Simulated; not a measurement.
# Sn2Er2Au2, PBE: a self-consistent calculation at fixed positions

Program: an electronic-structure code (development build), plane waves with its own PAW datasets. The cell is disordered. It was generated, and needn't be a real material.

## Input

Lengths are in Å, energies in eV and positions fractional. Keys for the starting density, mixing and convergence are left out.

```yaml
crystal:
  lattice:
    - [4.828119, 0.389223, -1.049705]
    - [-0.550228, 5.858506, 0.204507]
    - [-1.179258, 0.128981, 5.998736]
  atoms:
    - { symbol: Sn, position: [0.637698, 0.048882, 0.41005] }
    - { symbol: Sn, position: [0.577572, 0.340649, 0.839228] }
    - { symbol: Er, position: [0.282153, 0.869843, 0.70595] }
    - { symbol: Er, position: [0.983219, 0.926592, 0.106639] }
    - { symbol: Au, position: [0.091746, 0.439595, 0.419317] }
    - { symbol: Au, position: [0.154977, 0.458642, 0.99243] }
kpoints:
  mp_grid: { grid: [4, 3, 3], shift: [0.5, 0.0, 0.0] }
magnetization:
  spin_polarized: false
scf:
  occupations: { method: gaussian, width: 0.1728 }
  lower_state_search: "off"
hamiltonian:
  pseudopotentials: { kind: paw }
  xc: pbe
basis:
  ecutwfc: 420
```

## Result

- Free energy: -62520.4664 eV per cell, -10420.0777 eV per atom (its zero depends on the PAW datasets)
- Energy extrapolated to zero smearing: -62520.1314 eV per cell
- Valence electrons: 110
- k-points at the start of the run: 18
- Spin: not polarised

Electrons near each atom are the smooth valence density's integral over a sphere (radii in Å: Sn 1.40, Er 1.40, Au 1.40). The spheres may overlap, only waves up to 11 Å⁻¹ are summed, and the values aren't ionic charges.

| Atom | Electrons |
|---|---|
| Sn 1 | 12.23 |
| Sn 2 | 12.29 |
| Er 3 | 20.04 |
| Er 4 | 20.02 |
| Au 5 | 17.77 |
| Au 6 | 17.87 |

Long-wave Fourier components of the smooth valence density, as its integral over the cell times exp(-iG·r), in electrons:

| h k l | d, Å | Re | Im |
|---|---|---|---|
| 0 1 0 | 5.872 | 3.81 | -1.35 |
| 0 0 1 | 5.606 | 7.99 | 2.88 |
| 1 0 0 | 4.555 | 19.0 | -23.3 |
| 1 0 -1 | 4.509 | -1.55 | 21.1 |
| 0 1 1 | 4.206 | -8.73 | -0.73 |
| 0 1 -1 | 3.918 | -0.33 | 3.64 |
| 1 -1 -1 | 3.662 | 5.07 | 6.05 |
| 1 1 0 | 3.615 | 4.03 | 20.3 |
| 1 -1 0 | 3.583 | -18.0 | 5.30 |
| 1 1 -1 | 3.497 | -2.61 | -2.98 |
| 1 0 1 | 3.004 | 22.8 | -21.6 |
| 1 0 -2 | 2.964 | 26.9 | 15.2 |
| 0 2 0 | 2.936 | 29.4 | 41.8 |
| 0 0 2 | 2.803 | 7.99 | 3.36 |

This state isn't known to be the ground state.
